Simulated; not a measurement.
# Ba2AgWN6, a composed functional: a self-consistent calculation at fixed positions

Program: an electronic-structure code (development build), plane waves with its own PAW datasets. The cell is a known structure type with other elements put in, then strained and with its atoms displaced. It was generated, and needn't be a real material.

## Input

Lengths are in Å, energies in eV and positions fractional. Keys for the starting density, mixing and convergence are left out.

```yaml
crystal:
  lattice:
    - [-0.086338, 5.70163, 0.150088]
    - [5.834845, -0.086338, -0.111922]
    - [2.961112, 2.691169, -4.502923]
  atoms:
    - { symbol: Ba, position: [0.767902, 0.253047, 0.489313] }
    - { symbol: Ba, position: [0.239957, 0.74013, 0.523934] }
    - { symbol: Ag, position: [0.001536, 0.007316, 0.97584] }
    - { symbol: W, position: [0.477882, 0.478644, 0.033764] }
    - { symbol: "N", position: [0.206421, 0.295191, 0.012956] }
    - { symbol: "N", position: [0.240778, 0.752728, 0.041773] }
    - { symbol: "N", position: [0.774908, 0.741904, 0.999986] }
    - { symbol: "N", position: [0.730757, 0.224881, 0.994309] }
    - { symbol: "N", position: [0.26345, 0.264993, 0.440098] }
    - { symbol: "N", position: [0.703441, 0.694881, 0.579312] }
kpoints:
  mp_grid: { grid: [2, 2, 2], shift: [0, 0, 0] }
magnetization:
  spin_polarized: false
scf:
  occupations: { method: fermi_dirac }
hamiltonian:
  pseudopotentials: { kind: paw }
  xc: { preset: r2scan0, exx: 0.073 }
basis:
  ecutwfc: 500
```

## Result

The hybrid ran on the mesh above. Its free energy and density were then corrected to a 4×4×4 mesh, by adding the change that an r2SCAN run showed between the two meshes.

- Free energy: -32231.4382 eV per cell, -3223.1438 eV per atom (its zero depends on the PAW datasets)
- Valence electrons: 83
- k-points at the start of the run: 8
- Spin: not polarised

Electrons near each atom are the smooth valence density's integral over a sphere (radii in Å: Ba 1.40, Ag 1.40, W 1.40, N 1.02). The spheres may overlap, only waves up to 11 Å⁻¹ are summed, and the values aren't ionic charges.

| Atom | Electrons |
|---|---|
| Ba 1 | 7.41 |
| Ba 2 | 7.40 |
| Ag 3 | 18.58 |
| W 4 | 13.07 |
| N 5 | 4.78 |
| N 6 | 4.67 |
| N 7 | 4.77 |
| N 8 | 4.68 |
| N 9 | 4.89 |
| N 10 | 4.60 |

Long-wave Fourier components of the smooth valence density, as its integral over the cell times exp(-iG·r), in electrons:

| h k l | d, Å | Re | Im |
|---|---|---|---|
| 0 1 1 | 4.983 | 2.81 | 2.62 |
| 1 0 0 | 4.932 | 6.57 | -1.76 |
| 0 1 0 | 4.817 | 2.37 | -2.17 |
| 1 0 1 | 4.709 | 3.31 | 2.94 |
| 0 0 1 | 4.515 | 22.5 | -0.15 |
| 1 -1 0 | 4.133 | 21.1 | 2.08 |
| 1 1 1 | 4.017 | 21.2 | 5.02 |
| 1 -1 -1 | 3.150 | 20.5 | 0.37 |
| 1 1 0 | 3.017 | 20.0 | 1.30 |
| 1 1 2 | 2.986 | 19.2 | 1.21 |
| 1 -1 1 | 2.956 | 19.1 | 2.23 |
| 0 2 1 | 2.915 | 20.0 | 3.95 |
| 2 0 1 | 2.847 | 18.9 | 1.59 |
| 1 0 -1 | 2.719 | 10.3 | -3.19 |

This state isn't known to be the ground state.
